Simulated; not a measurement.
# As2Ir4, LDA: a self-consistent calculation at fixed positions

Program: an electronic-structure code (development build), plane waves with its own PAW datasets. The cell is a known structure type with other elements put in, at an estimated volume. It was generated, and needn't be a real material.

## Input

Lengths are in Å, energies in eV and positions fractional. Keys for the starting density, mixing and convergence are left out.

```yaml
crystal:
  lattice:
    - [3.33671946, 0.0, 0.0]
    - [0.0, 3.33671946, 0.0]
    - [0.0, 0.0, 9.49628833]
  atoms:
    - { symbol: As, position: [0.25, 0.75, 0.25] }
    - { symbol: As, position: [0.75, 0.25, 0.75] }
    - { symbol: Ir, position: [0.25, 0.25, 0.3898], spin: 1, spin_axis: [-0.38055, 0.88256, -0.27616] }
    - { symbol: Ir, position: [0.25, 0.25, 0.8898], spin: 1, spin_axis: [-0.23407, -0.27265, 0.93321] }
    - { symbol: Ir, position: [0.75, 0.75, 0.6102], spin: 1, spin_axis: [-0.38016, 0.49243, -0.78294] }
    - { symbol: Ir, position: [0.75, 0.75, 0.1102], spin: 1, spin_axis: [0.09952, 0.46139, -0.8816] }
kpoints:
  mp_grid: { grid: [5, 5, 2], shift: [0.0, 0.0, 0.0] }
magnetization:
  noncollinear: true
  spin_orbit: false
scf:
  occupations: { method: fermi_dirac }
hamiltonian:
  pseudopotentials: { kind: paw }
  xc: lda
basis:
  ecutwfc: 420
```

## Result

- Free energy: -56193.0583 eV per cell, -9365.5097 eV per atom (its zero depends on the PAW datasets)
- Energy extrapolated to zero smearing: -56192.9879 eV per cell
- Valence electrons: 98
- k-points at the start of the run: 18
- Spin: spinor wavefunctions, with every site's spin moment under 0.01 μB

Electrons near each atom are the smooth valence density's integral over a sphere (radii in Å: As 1.40, Ir 1.40). The spheres may overlap, only waves up to 11 Å⁻¹ are summed, and the values aren't ionic charges.

| Atom | Electrons |
|---|---|
| As 1 | 16.08 |
| As 2 | 16.08 |
| Ir 3 | 16.28 |
| Ir 4 | 16.28 |
| Ir 5 | 16.28 |
| Ir 6 | 16.28 |

Long-wave Fourier components of the smooth valence density, as its integral over the cell times exp(-iG·r), in electrons:

| h k l | d, Å | Re | Im |
|---|---|---|---|
| 0 0 2 | 4.748 | -15.1 | 0.00 |
| 0 1 1 | 3.148 | 20.7 | 0.00 |
| 0 1 -1 | 3.148 | -20.7 | 0.00 |
| 1 0 1 | 3.148 | -20.7 | 0.00 |
| 1 0 -1 | 3.148 | 20.7 | 0.00 |
| 0 1 2 | 2.730 | 35.5 | 0.00 |
| 0 1 -2 | 2.730 | -35.5 | 0.00 |
| 1 0 2 | 2.730 | 35.5 | 0.00 |
| 1 0 -2 | 2.730 | -35.5 | 0.00 |
| 0 0 4 | 2.374 | -11.4 | 0.00 |
| 1 1 0 | 2.359 | -13.2 | 0.00 |
| 1 -1 0 | 2.359 | 13.2 | 0.00 |
| 0 1 3 | 2.296 | -16.4 | 0.00 |
| 0 1 -3 | 2.296 | 16.4 | 0.00 |

This state isn't known to be the ground state.
